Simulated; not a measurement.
# CrN, PBE: a self-consistent calculation at fixed positions

Program: an electronic-structure code (development build), plane waves with its own PAW datasets. The cell is a known structure type with other elements put in, at an estimated volume. It was generated, and needn't be a real material.

## Input

Lengths are in Å, energies in eV and positions fractional. Keys for the starting density, mixing and convergence are left out.

```yaml
crystal:
  lattice:
    - [0.0, 2.14997809, 2.14997809]
    - [2.14997809, 0.0, 2.14997809]
    - [2.14997809, 2.14997809, 0.0]
  atoms:
    - { symbol: Cr, position: [0.0, 0.0, 0.0], spin: 3.0 }
    - { symbol: "N", position: [0.5, 0.5, 0.5] }
kpoints:
  mp_grid: { grid: [7, 7, 7], shift: [0.0, 0.0, 0.0] }
magnetization:
  spin_polarized: true
scf:
  occupations: { method: gaussian, width: 0.0231 }
hamiltonian:
  pseudopotentials: { kind: paw }
  xc: pbe
basis:
  ecutwfc: 420
```

## Result

- Free energy: -3762.3002 eV per cell, -1881.1501 eV per atom (its zero depends on the PAW datasets)
- Energy extrapolated to zero smearing: -3762.2998 eV per cell
- Valence electrons: 19
- k-points at the start of the run: 20
- Spin: collinear
- Total spin moment of the cell: about 2.7 μB

Electrons near each atom are the smooth valence density's integral over a sphere (radii in Å: Cr 1.40, N 1.02). The spheres may overlap, only waves up to 11 Å⁻¹ are summed, and the values aren't ionic charges. The spin moments are the program's own, from other spheres that don't overlap.

| Atom | Electrons | Spin moment, μB |
|---|---|---|
| Cr 1 | 13.59 | 2.40 |
| N 2 | 4.88 | -0.06 |

Long-wave Fourier components of the smooth valence density, as its integral over the cell times exp(-iG·r), in electrons:

| h k l | d, Å | Re | Im |
|---|---|---|---|
| 0 0 1 | 2.483 | 5.31 | 0.00 |
| 0 1 0 | 2.483 | 5.31 | 0.00 |
| 1 0 0 | 2.483 | 5.31 | 0.00 |
| 1 1 1 | 2.483 | 5.31 | 0.00 |
| 0 1 1 | 2.150 | 9.45 | 0.00 |
| 1 0 1 | 2.150 | 9.45 | 0.00 |
| 1 1 0 | 2.150 | 9.45 | 0.00 |
| 0 1 -1 | 1.520 | 5.66 | 0.00 |
| 1 0 -1 | 1.520 | 5.66 | 0.00 |
| 1 1 2 | 1.520 | 5.66 | 0.00 |
| 1 -1 0 | 1.520 | 5.66 | 0.00 |
| 1 2 1 | 1.520 | 5.66 | 0.00 |
| 2 1 1 | 1.520 | 5.66 | 0.00 |
| 0 1 2 | 1.296 | 2.80 | 0.00 |

This state isn't known to be the ground state.
